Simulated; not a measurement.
# Se4Cl4Hg6, PBE: a self-consistent calculation at fixed positions

Program: an electronic-structure code (development build), plane waves with its own PAW datasets. The cell is strained, with displaced atoms. It was generated, and needn't be a real material.

## Input

Lengths are in Å, energies in eV and positions fractional. Keys for the starting density, mixing and convergence are left out.

```yaml
crystal:
  lattice:
    - [-4.610335, 4.668933, 4.777811]
    - [4.528199, -4.529037, 4.555779]
    - [4.468853, 4.387555, -4.637915]
  atoms:
    - { symbol: Se, position: [0.561712, 0.536499, 0.561963] }
    - { symbol: Se, position: [0.478626, 0.966709, 0.935992] }
    - { symbol: Se, position: [0.943687, 0.527601, 0.009438] }
    - { symbol: Se, position: [0.995937, 0.953116, 0.517136] }
    - { symbol: Cl, position: [0.030529, 0.058496, 0.009332] }
    - { symbol: Cl, position: [0.479448, 0.95913, 0.479616] }
    - { symbol: Cl, position: [0.489606, 0.507631, 0.00662] }
    - { symbol: Cl, position: [0.022605, 0.513678, 0.520972] }
    - { symbol: Hg, position: [0.223384, 0.523747, 0.277139] }
    - { symbol: Hg, position: [0.714484, 0.966743, 0.184868] }
    - { symbol: Hg, position: [0.284106, 0.258786, 0.547578] }
    - { symbol: Hg, position: [0.170067, 0.744511, 0.937131] }
    - { symbol: Hg, position: [0.532568, 0.285774, 0.211472] }
    - { symbol: Hg, position: [0.938578, 0.211161, 0.76581] }
kpoints:
  mp_grid: { grid: [3, 3, 3], shift: [0.0, 0.0, 0.0] }
magnetization:
  spin_polarized: false
scf:
  occupations: { method: fermi_dirac }
  lower_state_search: "off"
hamiltonian:
  pseudopotentials: { kind: paw }
  xc: pbe
basis:
  ecutwfc: 420
```

## Result

- Free energy: -109079.2024 eV per cell, -7791.3716 eV per atom (its zero depends on the PAW datasets)
- Energy extrapolated to zero smearing: -109079.2024 eV per cell
- Valence electrons: 212
- k-points at the start of the run: 14
- Spin: not polarised

Electrons near each atom are the smooth valence density's integral over a sphere (radii in Å: Se 1.40, Cl 1.28, Hg 1.40). The spheres may overlap, only waves up to 11 Å⁻¹ are summed, and the values aren't ionic charges.

| Atom | Electrons |
|---|---|
| Se 1 | 14.90 |
| Se 2 | 15.35 |
| Se 3 | 15.06 |
| Se 4 | 14.86 |
| Cl 5 | 6.19 |
| Cl 6 | 6.16 |
| Cl 7 | 6.17 |
| Cl 8 | 6.17 |
| Hg 9 | 18.49 |
| Hg 10 | 18.68 |
| Hg 11 | 18.51 |
| Hg 12 | 18.59 |
| Hg 13 | 18.55 |
| Hg 14 | 18.58 |

Long-wave Fourier components of the smooth valence density, as its integral over the cell times exp(-iG·r), in electrons:

| h k l | d, Å | Re | Im |
|---|---|---|---|
| 1 0 0 | 6.596 | 3.00 | -17.2 |
| 1 0 -1 | 6.531 | -0.21 | -16.2 |
| 1 -1 0 | 6.480 | -5.03 | 14.2 |
| 0 1 0 | 6.420 | -2.37 | -15.0 |
| 0 1 -1 | 6.401 | 5.42 | 12.7 |
| 0 0 1 | 6.283 | 9.35 | -9.98 |
| 1 1 -1 | 4.665 | -55.5 | -7.63 |
| 1 -1 1 | 4.525 | -52.8 | 0.55 |
| 1 -1 -1 | 4.496 | -57.4 | -5.45 |
| 2 0 -1 | 3.848 | 27.6 | -26.7 |
| 2 -1 0 | 3.798 | -17.2 | 19.8 |
| 2 -1 -1 | 3.777 | -15.2 | 23.8 |
| 1 1 0 | 3.761 | 4.46 | 27.9 |
| 1 1 -2 | 3.729 | -22.6 | -26.5 |

This state isn't known to be the ground state.
